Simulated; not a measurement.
# LaNi, r2SCAN: a self-consistent calculation at fixed positions

Program: an electronic-structure code (development build), plane waves with its own PAW datasets. The cell is a known structure type with other elements put in, then strained and with its atoms displaced. It was generated, and needn't be a real material.

## Input

Lengths are in Å, energies in eV and positions fractional. Keys for the starting density, mixing and convergence are left out.

```yaml
crystal:
  lattice:
    - [3.511089, 0.033854, 0.005004]
    - [0.033854, 3.536229, 0.008296]
    - [0.005004, 0.008296, 3.626202]
  atoms:
    - { symbol: La, position: [0.975129, 0.00884, 0.050716] }
    - { symbol: Ni, position: [0.45767, 0.516097, 0.54931] }
kpoints:
  mp_grid: { grid: [5, 5, 5], shift: [0.0, 0.0, 0.5] }
magnetization:
  spin_polarized: false
scf:
  occupations: { method: fermi_dirac, width: 0.1266 }
  lower_state_search: "off"
hamiltonian:
  pseudopotentials: { kind: paw }
  xc: r2scan
basis:
  ecutwfc: 500
```

## Result

- Free energy: -12110.3236 eV per cell, -6055.1618 eV per atom (its zero depends on the PAW datasets)
- Energy extrapolated to zero smearing: -12110.2739 eV per cell
- Valence electrons: 29
- k-points at the start of the run: 63
- Spin: not polarised

Electrons near each atom are the smooth valence density's integral over a sphere (radii in Å: La 1.40, Ni 1.38). The spheres may overlap, only waves up to 11 Å⁻¹ are summed, and the values aren't ionic charges.

| Atom | Electrons |
|---|---|
| La 1 | 8.32 |
| Ni 2 | 17.48 |

Long-wave Fourier components of the smooth valence density, as its integral over the cell times exp(-iG·r), in electrons:

| h k l | d, Å | Re | Im |
|---|---|---|---|
| 0 0 1 | 3.626 | -9.12 | 2.87 |
| 0 1 0 | 3.536 | -9.53 | 1.21 |
| 1 0 0 | 3.511 | -9.16 | -3.08 |
| 0 1 1 | 2.537 | 14.0 | -6.01 |
| 0 1 -1 | 2.526 | 14.8 | 3.30 |
| 1 0 1 | 2.526 | 15.2 | -0.99 |
| 1 0 -1 | 2.519 | 12.9 | 8.03 |
| 1 1 0 | 2.515 | 15.0 | 2.31 |
| 1 -1 0 | 2.468 | 14.0 | 4.96 |
| 1 1 1 | 2.072 | -8.98 | 1.19 |
| 1 1 -1 | 2.062 | -8.00 | -4.22 |
| 1 -1 -1 | 2.041 | -6.89 | -5.84 |
| 1 -1 1 | 2.039 | -9.00 | -0.78 |
| 0 0 2 | 1.813 | 8.51 | -6.09 |

This state isn't known to be the ground state.
